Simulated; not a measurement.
# MoF6, PBE0: a self-consistent calculation at fixed positions

Program: an electronic-structure code (development build), plane waves with its own PAW datasets. The system is an isolated atom, molecule or cluster in a periodic box.

## Input

Lengths are in Å, energies in eV and positions fractional. Keys for the starting density, mixing and convergence are left out.

```yaml
crystal:
  lattice:
    - [14.701991, 0.0, 0.0]
    - [0.0, 14.565712, 0.0]
    - [0.0, 0.0, 14.489751]
  atoms:
    - { symbol: Mo, position: [0.501598023, 0.504514242, 0.502440129], spin: 2 }
    - { symbol: F, position: [0.46781067, 0.609041485, 0.425981892] }
    - { symbol: F, position: [0.563202602, 0.450924303, 0.393008053] }
    - { symbol: F, position: [0.528798263, 0.390958515, 0.572730434] }
    - { symbol: F, position: [0.438702138, 0.552365049, 0.606991947] }
    - { symbol: F, position: [0.387334552, 0.44207761, 0.459475478] }
    - { symbol: F, position: [0.612665448, 0.562413162, 0.539511743] }
kpoints:
  mp_grid: { grid: [1, 1, 1], shift: [0, 0, 0] }
magnetization:
  spin_polarized: true
scf:
  occupations: { method: fermi_dirac }
hamiltonian:
  pseudopotentials: { kind: paw }
  xc: pbe0
basis:
  ecutwfc: 420
```

## Result

- Free energy: -9805.4811 eV per cell, -1400.7830 eV per atom (its zero depends on the PAW datasets)
- Valence electrons: 56
- k-points at the start of the run: 1
- Spin: collinear, with every site's spin moment under 0.01 μB

Electrons near each atom are the smooth valence density's integral over a sphere (radii in Å: Mo 1.40, F 0.96). The spheres may overlap, only waves up to 11 Å⁻¹ are summed, and the values aren't ionic charges.

| Atom | Electrons |
|---|---|
| Mo 1 | 12.77 |
| F 2 | 6.65 |
| F 3 | 6.64 |
| F 4 | 6.64 |
| F 5 | 6.67 |
| F 6 | 6.63 |
| F 7 | 6.66 |

Long-wave Fourier components of the smooth valence density, as its integral over the cell times exp(-iG·r), in electrons:

| h k l | d, Å | Re | Im |
|---|---|---|---|
| 1 0 0 | 14.702 | -50.4 | 0.04 |
| 0 1 0 | 14.566 | -50.1 | 0.63 |
| 0 0 1 | 14.490 | -50.1 | 0.06 |
| 1 1 0 | 10.347 | 45.0 | -0.60 |
| 1 -1 0 | 10.347 | 45.0 | 0.53 |
| 1 0 1 | 10.320 | 44.8 | -0.15 |
| 1 0 -1 | 10.320 | 45.1 | 0.06 |
| 0 1 1 | 10.273 | 44.8 | -0.60 |
| 0 1 -1 | 10.273 | 45.0 | -0.55 |
| 1 1 1 | 8.421 | -40.3 | 0.58 |
| 1 1 -1 | 8.421 | -39.3 | 0.52 |
| 1 -1 1 | 8.421 | -40.4 | -0.35 |
| 1 -1 -1 | 8.421 | -40.9 | -0.60 |
| 2 0 0 | 7.351 | 36.0 | -0.06 |

This state isn't known to be the ground state.
